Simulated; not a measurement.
# RbO8AuSe2, PBE: a self-consistent calculation at fixed positions

Program: an electronic-structure code (development build), plane waves with its own PAW datasets. The cell is strained, with displaced atoms. It was generated, and needn't be a real material.

## Input

Lengths are in Å, energies in eV and positions fractional. Keys for the starting density, mixing and convergence are left out.

```yaml
crystal:
  lattice:
    - [-0.000523, 5.101038, 0.000321]
    - [5.264456, -2.551058, -0.000737]
    - [3.214731, -0.000736, -6.460493]
  atoms:
    - { symbol: Rb, position: [0.497975, 0.994843, 0.495593] }
    - { symbol: O, position: [0.678312, 0.345372, 0.081736] }
    - { symbol: O, position: [0.332498, 0.658923, 0.922317] }
    - { symbol: Au, position: [0.999778, 0.994631, 0.001007] }
    - { symbol: O, position: [0.360559, 0.22649, 0.788477] }
    - { symbol: O, position: [0.138849, 0.761026, 0.202416] }
    - { symbol: O, position: [0.644185, 0.764316, 0.209566] }
    - { symbol: O, position: [0.864763, 0.250914, 0.785048] }
    - { symbol: Se, position: [0.704931, 0.407327, 0.829351] }
    - { symbol: Se, position: [0.290403, 0.602017, 0.150861] }
    - { symbol: O, position: [0.864373, 0.723045, 0.673056] }
    - { symbol: O, position: [0.160429, 0.309402, 0.319135] }
kpoints:
  mp_grid: { grid: [4, 4, 3], shift: [0.0, 0.5, 0.0] }
magnetization:
  spin_polarized: false
scf:
  occupations: { method: cold, width: 0.1147 }
  lower_state_search: "off"
hamiltonian:
  pseudopotentials: { kind: paw }
  xc: pbe
basis:
  ecutwfc: 420
```

## Result

- Free energy: -31880.5369 eV per cell, -2656.7114 eV per atom (its zero depends on the PAW datasets)
- Energy extrapolated to zero smearing: -31880.5369 eV per cell
- Valence electrons: 108
- k-points at the start of the run: 24
- Spin: not polarised

Electrons near each atom are the smooth valence density's integral over a sphere (radii in Å: Rb 1.40, O 0.95, Au 1.40, Se 1.40). The spheres may overlap, only waves up to 11 Å⁻¹ are summed, and the values aren't ionic charges.

| Atom | Electrons |
|---|---|
| Rb 1 | 7.47 |
| O 2 | 5.70 |
| O 3 | 5.92 |
| Au 4 | 18.38 |
| O 5 | 5.81 |
| O 6 | 5.95 |
| O 7 | 5.77 |
| O 8 | 5.92 |
| Se 9 | 18.65 |
| Se 10 | 19.44 |
| O 11 | 5.90 |
| O 12 | 6.03 |

Long-wave Fourier components of the smooth valence density, as its integral over the cell times exp(-iG·r), in electrons:

| h k l | d, Å | Re | Im |
|---|---|---|---|
| 0 0 1 | 6.460 | 35.0 | 0.48 |
| 0 1 1 | 5.018 | 13.7 | 1.35 |
| 0 1 0 | 4.713 | -7.04 | 1.71 |
| 1 -1 0 | 4.486 | 1.17 | -0.99 |
| 1 0 0 | 4.486 | 3.55 | -0.43 |
| 1 -1 -1 | 4.117 | -14.9 | 0.01 |
| 1 0 1 | 4.116 | -13.2 | -1.27 |
| 0 1 2 | 3.485 | 44.8 | 2.82 |
| 1 0 -1 | 3.366 | 28.7 | -1.21 |
| 1 -1 1 | 3.365 | 27.5 | 0.59 |
| 0 0 2 | 3.230 | -9.47 | -2.22 |
| 0 1 -1 | 3.190 | -21.4 | 1.63 |
| 1 -1 -2 | 2.933 | -0.57 | 1.21 |
| 1 0 2 | 2.933 | -1.58 | -3.44 |

This state isn't known to be the ground state.
